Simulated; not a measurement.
# PbFCa, B3LYP5: a self-consistent calculation at fixed positions

Program: an electronic-structure code (development build), plane waves with its own PAW datasets. The system is an isolated atom, molecule or cluster in a periodic box.

## Input

Lengths are in Å, energies in eV and positions fractional. Keys for the starting density, mixing and convergence are left out.

```yaml
crystal:
  lattice:
    - [18.494304, 0.0, 0.0]
    - [0.0, 18.494304, 0.0]
    - [0.0, 0.0, 18.494304]
  atoms:
    - { symbol: Pb, position: [0.5, 0.5, 0.5] }
    - { symbol: F, position: [0.5, 0.391375565, 0.5] }
    - { symbol: Ca, position: [0.5, 0.28275113, 0.5] }
kpoints:
  mp_grid: { grid: [1, 1, 1], shift: [0, 0, 0] }
magnetization:
  spin_polarized: false
scf:
  occupations: { method: gaussian, width: 0.026 }
hamiltonian:
  pseudopotentials: { kind: paw }
  xc: b3lyp5
basis:
  ecutwfc: 420
```

## Result

- Free energy: -14540.2736 eV per cell, -4846.7579 eV per atom (its zero depends on the PAW datasets)
- Valence electrons: 31
- k-points at the start of the run: 1
- Spin: not polarised

Electrons near each atom are the smooth valence density's integral over a sphere (radii in Å: Pb 1.40, F 0.96, Ca 1.40). The spheres may overlap, only waves up to 11 Å⁻¹ are summed, and the values aren't ionic charges.

| Atom | Electrons |
|---|---|
| Pb 1 | 11.97 |
| F 2 | 6.81 |
| Ca 3 | 8.45 |

Long-wave Fourier components of the smooth valence density, as its integral over the cell times exp(-iG·r), in electrons:

| h k l | d, Å | Re | Im |
|---|---|---|---|
| 0 0 1 | 18.494 | -30.4 | 0.00 |
| 0 1 0 | 18.494 | -21.0 | -14.0 |
| 1 0 0 | 18.494 | -30.4 | 0.00 |
| 0 1 1 | 13.077 | 20.6 | 13.7 |
| 0 1 -1 | 13.077 | 20.6 | 13.7 |
| 1 0 1 | 13.077 | 29.8 | 0.00 |
| 1 0 -1 | 13.077 | 29.8 | 0.00 |
| 1 1 0 | 13.077 | 20.6 | 13.7 |
| 1 -1 0 | 13.077 | 20.6 | -13.7 |
| 1 1 1 | 10.678 | -20.3 | -13.5 |
| 1 1 -1 | 10.678 | -20.3 | -13.5 |
| 1 -1 1 | 10.678 | -20.3 | 13.5 |
| 1 -1 -1 | 10.678 | -20.3 | 13.5 |
| 0 0 2 | 9.247 | 28.7 | 0.00 |

This state isn't known to be the ground state.
